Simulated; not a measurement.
# Ba2Ti2O6, PBE +U: a self-consistent calculation at fixed positions

Program: an electronic-structure code (development build), plane waves with its own PAW datasets. The cell matches entry 1507756 of the Crystallography Open Database, at 0.978 times its volume per atom.

## Input

Lengths are in Å, energies in eV and positions fractional. Keys for the starting density, mixing and convergence are left out.

```yaml
crystal:
  lattice:
    - [3.9699431, 3.9699431, 0.0]
    - [3.9699431, -3.9699431, 0.0]
    - [0.0, 0.0, 3.98691503]
  atoms:
    - { symbol: Ba, position: [0.0, 0.0, 0.0] }
    - { symbol: Ba, position: [0.5, 0.5, 0.0] }
    - { symbol: Ti, position: [0.0, 0.5, 0.482] }
    - { symbol: Ti, position: [0.5, 0.0, 0.482] }
    - { symbol: O, position: [0.0, 0.5, 0.016] }
    - { symbol: O, position: [0.5, 0.0, 0.016] }
    - { symbol: O, position: [0.25, 0.25, 0.515] }
    - { symbol: O, position: [0.75, 0.75, 0.515] }
    - { symbol: O, position: [0.25, 0.75, 0.515] }
    - { symbol: O, position: [0.75, 0.25, 0.515] }
kpoints:
  mp_grid: { grid: [3, 3, 5], shift: [0.5, 0.5, 0.5] }
magnetization:
  spin_polarized: true
scf:
  occupations: { method: fermi_dirac }
hamiltonian:
  pseudopotentials: { kind: paw }
  xc: pbe
  hubbard:
    projectors: atomic
    sites: [{ species: Ti, l: d, u: 5.13, j: 0.45 }]
basis:
  ecutwfc: 420
```

## Result

- Free energy: -20308.4284 eV per cell, -2030.8428 eV per atom (its zero depends on the PAW datasets)
- Energy extrapolated to zero smearing: -20308.4284 eV per cell
- Valence electrons: 80
- k-points at the start of the run: 9
- Spin: collinear, with every site's spin moment under 0.01 μB

Electrons near each atom are the smooth valence density's integral over a sphere (radii in Å: Ba 1.40, Ti 1.40, O 0.95). The spheres may overlap, only waves up to 11 Å⁻¹ are summed, and the values aren't ionic charges.

| Atom | Electrons |
|---|---|
| Ba 1 | 7.47 |
| Ba 2 | 7.47 |
| Ti 3 | 11.82 |
| Ti 4 | 11.82 |
| O 5 | 5.75 |
| O 6 | 5.75 |
| O 7 | 5.73 |
| O 8 | 5.73 |
| O 9 | 5.73 |
| O 10 | 5.73 |

Long-wave Fourier components of the smooth valence density, as its integral over the cell times exp(-iG·r), in electrons:

| h k l | d, Å | Re | Im |
|---|---|---|---|
| 0 0 1 | 3.987 | -16.8 | -1.06 |
| 1 -1 0 | 3.970 | -16.9 | 0.00 |
| 1 1 0 | 3.970 | -16.9 | 0.00 |
| 1 -1 1 | 2.813 | 10.8 | 2.45 |
| 1 -1 -1 | 2.813 | 10.8 | -2.45 |
| 1 1 1 | 2.813 | 10.8 | 2.45 |
| 1 1 -1 | 2.813 | 10.8 | -2.45 |
| 0 2 0 | 2.807 | 10.8 | 0.00 |
| 2 0 0 | 2.807 | 10.8 | 0.00 |
| 0 2 1 | 2.295 | 14.0 | -3.40 |
| 0 2 -1 | 2.295 | 14.0 | 3.40 |
| 2 0 1 | 2.295 | 14.0 | -3.40 |
| 2 0 -1 | 2.295 | 14.0 | 3.40 |
| 0 0 2 | 1.994 | 28.9 | -1.42 |

This state isn't known to be the ground state.
